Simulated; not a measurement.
# W2Cl8S2, r2SCAN: a self-consistent calculation at fixed positions

Program: an electronic-structure code (development build), plane waves with its own PAW datasets. The cell matches entry 1527305 of the Crystallography Open Database, at 1.032 times its volume per atom.

## Input

Lengths are in Å, energies in eV and positions fractional. Keys for the starting density, mixing and convergence are left out.

```yaml
crystal:
  lattice:
    - [8.364341, 0.0, 0.0]
    - [-2.229999, 5.737405, 0.0]
    - [-1.727805, -0.142814, 6.776965]
  atoms:
    - { symbol: W, position: [0.7827, 0.1353, 0.2467] }
    - { symbol: W, position: [0.2173, 0.8647, 0.7533] }
    - { symbol: Cl, position: [0.5299, 0.0807, 0.2646] }
    - { symbol: Cl, position: [0.4701, 0.9193, 0.7354] }
    - { symbol: Cl, position: [0.0823, 0.1162, 0.3475] }
    - { symbol: Cl, position: [0.9177, 0.8838, 0.6525] }
    - { symbol: S, position: [0.7067, 0.3079, 0.9685] }
    - { symbol: S, position: [0.2933, 0.6921, 0.0315] }
    - { symbol: Cl, position: [0.7135, 0.4502, 0.4478] }
    - { symbol: Cl, position: [0.2865, 0.5498, 0.5522] }
    - { symbol: Cl, position: [0.8963, 0.7507, 0.1564] }
    - { symbol: Cl, position: [0.1037, 0.2493, 0.8436] }
kpoints:
  mp_grid: { grid: [3, 3, 3], shift: [0.0, 0.5, 0.0] }
magnetization:
  spin_polarized: false
scf:
  occupations: { method: fermi_dirac }
  lower_state_search: "off"
hamiltonian:
  pseudopotentials: { kind: paw }
  xc: r2scan
basis:
  ecutwfc: 500
```

## Result

- Free energy: -31271.3052 eV per cell, -2605.9421 eV per atom (its zero depends on the PAW datasets)
- Energy extrapolated to zero smearing: -31271.1882 eV per cell
- Valence electrons: 96
- k-points at the start of the run: 14
- Spin: not polarised

Electrons near each atom are the smooth valence density's integral over a sphere (radii in Å: W 1.40, Cl 1.28, S 1.32). The spheres may overlap, only waves up to 11 Å⁻¹ are summed, and the values aren't ionic charges.

| Atom | Electrons |
|---|---|
| W 1 | 12.48 |
| W 2 | 12.48 |
| Cl 3 | 6.49 |
| Cl 4 | 6.49 |
| Cl 5 | 6.21 |
| Cl 6 | 6.21 |
| S 7 | 5.24 |
| S 8 | 5.24 |
| Cl 9 | 6.13 |
| Cl 10 | 6.13 |
| Cl 11 | 6.10 |
| Cl 12 | 6.10 |

Long-wave Fourier components of the smooth valence density, as the integral over the cell of the density times exp(-iG·r), in electrons:

| h k l | d, Å | Re | Im |
|---|---|---|---|
| 1 0 0 | 7.572 | 8.06 | 0.00 |
| 0 0 1 | 6.777 | -2.31 | 0.00 |
| 1 0 -1 | 5.780 | -26.7 | 0.00 |
| 0 1 0 | 5.736 | 18.8 | 0.00 |
| 1 -1 0 | 5.643 | -14.6 | 0.00 |
| 1 -1 -1 | 4.715 | -13.1 | 0.00 |
| 1 0 1 | 4.541 | 25.0 | 0.00 |
| 0 1 -1 | 4.425 | 18.0 | 0.00 |
| 0 1 1 | 4.333 | -14.3 | 0.00 |
| 1 -1 1 | 4.036 | -1.64 | 0.00 |
| 1 1 0 | 3.945 | 18.4 | 0.00 |
| 2 -1 0 | 3.855 | 25.2 | 0.00 |
| 2 0 0 | 3.786 | -15.2 | 0.00 |
| 2 -1 -1 | 3.737 | 5.07 | 0.00 |

This state isn't known to be the ground state.
